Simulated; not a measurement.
# CaSb2O6, r2SCAN: a self-consistent calculation at fixed positions

Program: an electronic-structure code (development build), plane waves with its own PAW datasets. The cell is strained, with displaced atoms. It was generated, and needn't be a real material.

## Input

Lengths are in Å, energies in eV and positions fractional. Keys for the starting density, mixing and convergence are left out.

```yaml
crystal:
  lattice:
    - [5.445121, 0.012605, 0.03051]
    - [-2.711644, 4.557945, -0.04119]
    - [0.029238, -0.028699, 4.912986]
  atoms:
    - { symbol: Ca, position: [0.999966, 0.001429, 0.999029] }
    - { symbol: Sb, position: [0.335544, 0.655636, 0.490667] }
    - { symbol: Sb, position: [0.67887, 0.343347, 0.499634] }
    - { symbol: O, position: [0.386552, 0.001966, 0.294423] }
    - { symbol: O, position: [0.998339, 0.376822, 0.297267] }
    - { symbol: O, position: [0.625958, 0.625367, 0.288232] }
    - { symbol: O, position: [0.011487, 0.635157, 0.715934] }
    - { symbol: O, position: [0.627659, 0.997343, 0.711638] }
    - { symbol: O, position: [0.383417, 0.381479, 0.707594] }
kpoints:
  mp_grid: { grid: [4, 4, 4], shift: [0.5, 0.0, 0.0] }
magnetization:
  spin_polarized: false
scf:
  occupations: { method: fermi_dirac }
  lower_state_search: "off"
hamiltonian:
  pseudopotentials: { kind: paw }
  xc: r2scan
basis:
  ecutwfc: 500
```

## Result

- Free energy: -18233.8696 eV per cell, -2025.9855 eV per atom (its zero depends on the PAW datasets)
- Energy extrapolated to zero smearing: -18233.8696 eV per cell
- Valence electrons: 76
- k-points at the start of the run: 32
- Spin: not polarised

Electrons near each atom are the smooth valence density's integral over a sphere (radii in Å: Ca 1.40, Sb 1.40, O 0.95). The spheres may overlap, only waves up to 11 Å⁻¹ are summed, and the values aren't ionic charges.

| Atom | Electrons |
|---|---|
| Ca 1 | 8.34 |
| Sb 2 | 14.11 |
| Sb 3 | 14.03 |
| O 4 | 5.82 |
| O 5 | 5.88 |
| O 6 | 5.84 |
| O 7 | 5.79 |
| O 8 | 5.78 |
| O 9 | 5.83 |

Long-wave Fourier components of the smooth valence density, as the integral over the cell of the density times exp(-iG·r), in electrons:

| h k l | d, Å | Re | Im |
|---|---|---|---|
| 0 0 1 | 4.912 | -23.9 | -0.46 |
| 1 0 0 | 4.686 | -8.24 | 0.74 |
| 1 -1 0 | 4.666 | -7.97 | 0.80 |
| 0 1 0 | 4.564 | -9.50 | 0.39 |
| 1 -1 1 | 3.410 | 16.7 | -0.06 |
| 1 0 1 | 3.398 | 16.2 | 0.23 |
| 1 0 -1 | 3.384 | 16.2 | -0.79 |
| 0 1 -1 | 3.363 | 17.5 | -0.21 |
| 1 -1 -1 | 3.357 | 15.5 | -1.05 |
| 0 1 1 | 3.325 | 17.4 | 0.72 |
| 2 -1 0 | 2.722 | 8.90 | -1.09 |
| 1 1 0 | 2.662 | 9.42 | -0.10 |
| 1 -2 0 | 2.651 | 8.67 | -0.53 |
| 0 0 2 | 2.456 | -0.63 | 1.60 |

This state isn't known to be the ground state.
